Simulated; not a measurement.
# ZrClBr, PBEsol: a self-consistent calculation at fixed positions

Program: an electronic-structure code (development build), plane waves with its own PAW datasets. The system is an isolated atom, molecule or cluster in a periodic box.

## Input

Lengths are in Å, energies in eV and positions fractional. Keys for the starting density, mixing and convergence are left out.

```yaml
crystal:
  lattice:
    - [14.062102, 0.0, 0.0]
    - [0.0, 14.062102, 0.0]
    - [0.0, 0.0, 14.062102]
  atoms:
    - { symbol: Zr, position: [0.5, 0.5, 0.5] }
    - { symbol: Cl, position: [0.5, 0.5, 0.679054595] }
    - { symbol: Br, position: [0.5, 0.5, 0.309873571] }
kpoints:
  mp_grid: { grid: [1, 1, 1], shift: [0.0, 0.0, 0.0] }
magnetization:
  spin_polarized: false
scf:
  occupations: { method: gaussian, width: 0.1667 }
  lower_state_search: "off"
hamiltonian:
  pseudopotentials: { kind: paw }
  xc: pbesol
basis:
  ecutwfc: 420
```

## Result

- Free energy: -7925.1187 eV per cell, -2641.7062 eV per atom (its zero depends on the PAW datasets)
- Energy extrapolated to zero smearing: -7925.0218 eV per cell
- Valence electrons: 26
- k-points at the start of the run: 1
- Spin: not polarised

Electrons near each atom are the smooth valence density's integral over a sphere (radii in Å: Zr 1.40, Cl 1.28, Br 1.40). The spheres may overlap, only waves up to 11 Å⁻¹ are summed, and the values aren't ionic charges.

| Atom | Electrons |
|---|---|
| Zr 1 | 9.68 |
| Cl 2 | 6.14 |
| Br 3 | 6.01 |

Long-wave Fourier components of the smooth valence density, as its integral over the cell times exp(-iG·r), in electrons:

| h k l | d, Å | Re | Im |
|---|---|---|---|
| 0 0 1 | 14.062 | -16.7 | -0.13 |
| 0 1 0 | 14.062 | -25.0 | 0.00 |
| 1 0 0 | 14.062 | -25.0 | 0.00 |
| 0 1 1 | 9.943 | 16.0 | 0.07 |
| 0 1 -1 | 9.943 | 16.0 | -0.07 |
| 1 0 1 | 9.943 | 16.0 | 0.07 |
| 1 0 -1 | 9.943 | 16.0 | -0.07 |
| 1 1 0 | 9.943 | 24.0 | 0.00 |
| 1 -1 0 | 9.943 | 24.0 | 0.00 |
| 1 1 1 | 8.119 | -15.5 | -0.01 |
| 1 1 -1 | 8.119 | -15.5 | 0.01 |
| 1 -1 1 | 8.119 | -15.5 | -0.01 |
| 1 -1 -1 | 8.119 | -15.5 | 0.01 |
| 0 0 2 | 7.031 | 1.49 | -0.71 |

This state isn't known to be the ground state.
